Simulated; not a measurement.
# Sr2S2Cu2Se2, LDA +U: a self-consistent calculation at fixed positions

Program: an electronic-structure code (development build), plane waves with its own PAW datasets. The cell is a known structure type with other elements put in, at an estimated volume. It was generated, and needn't be a real material.

## Input

Lengths are in Å, energies in eV and positions fractional. Keys for the starting density, mixing and convergence are left out.

```yaml
crystal:
  lattice:
    - [4.152498, 0.0, 0.0]
    - [0.0, 4.152498, 0.0]
    - [0.0, 0.0, 9.0891]
  atoms:
    - { symbol: Sr, position: [0.25, 0.25, 0.1677] }
    - { symbol: Sr, position: [0.75, 0.75, 0.8323] }
    - { symbol: S, position: [0.25, 0.25, 0.6648] }
    - { symbol: S, position: [0.75, 0.75, 0.3352] }
    - { symbol: Cu, position: [0.25, 0.75, 0.0] }
    - { symbol: Cu, position: [0.75, 0.25, 0.0] }
    - { symbol: Se, position: [0.25, 0.75, 0.5] }
    - { symbol: Se, position: [0.75, 0.25, 0.5] }
kpoints:
  mp_grid: { grid: [4, 4, 2], shift: [0.0, 0.0, 0.0] }
magnetization:
  spin_polarized: true
scf:
  occupations: { method: fermi_dirac }
hamiltonian:
  pseudopotentials: { kind: paw }
  xc: lda
  hubbard:
    projectors: all-electron-ortho-atomic
    sites: [{ species: Cu, l: d, u_eff: 6.73 }]
    double_counting: amf
basis:
  ecutwfc: 420
```

## Result

- Free energy: -32501.5007 eV per cell, -4062.6876 eV per atom (its zero depends on the PAW datasets)
- Energy extrapolated to zero smearing: -32501.3760 eV per cell
- Valence electrons: 102
- k-points at the start of the run: 12
- Spin: collinear, with every site's spin moment under 0.01 μB

Electrons near each atom are the smooth valence density's integral over a sphere (radii in Å: Sr 1.40, S 1.32, Cu 1.40, Se 1.40). The spheres may overlap, only waves up to 11 Å⁻¹ are summed, and the values aren't ionic charges.

| Atom | Electrons |
|---|---|
| Sr 1 | 8.37 |
| Sr 2 | 8.37 |
| S 3 | 5.28 |
| S 4 | 5.28 |
| Cu 5 | 18.62 |
| Cu 6 | 18.62 |
| Se 7 | 14.94 |
| Se 8 | 14.94 |

Long-wave Fourier components of the smooth valence density, as its integral over the cell times exp(-iG·r), in electrons:

| h k l | d, Å | Re | Im |
|---|---|---|---|
| 0 0 1 | 9.089 | 9.69 | 0.00 |
| 0 0 2 | 4.545 | 49.1 | 0.00 |
| 0 1 1 | 3.777 | -4.04 | 0.00 |
| 0 1 -1 | 3.777 | 4.04 | 0.00 |
| 1 0 1 | 3.777 | -4.04 | 0.00 |
| 1 0 -1 | 3.777 | 4.04 | 0.00 |
| 0 1 2 | 3.066 | -12.8 | 0.00 |
| 0 1 -2 | 3.066 | 12.8 | 0.00 |
| 1 0 2 | 3.066 | -12.8 | 0.00 |
| 1 0 -2 | 3.066 | 12.8 | 0.00 |
| 0 0 3 | 3.030 | 3.43 | 0.00 |
| 1 1 0 | 2.936 | 36.2 | 0.00 |
| 1 -1 0 | 2.936 | -36.2 | 0.00 |
| 1 1 1 | 2.794 | 5.63 | 0.00 |

This state isn't known to be the ground state.
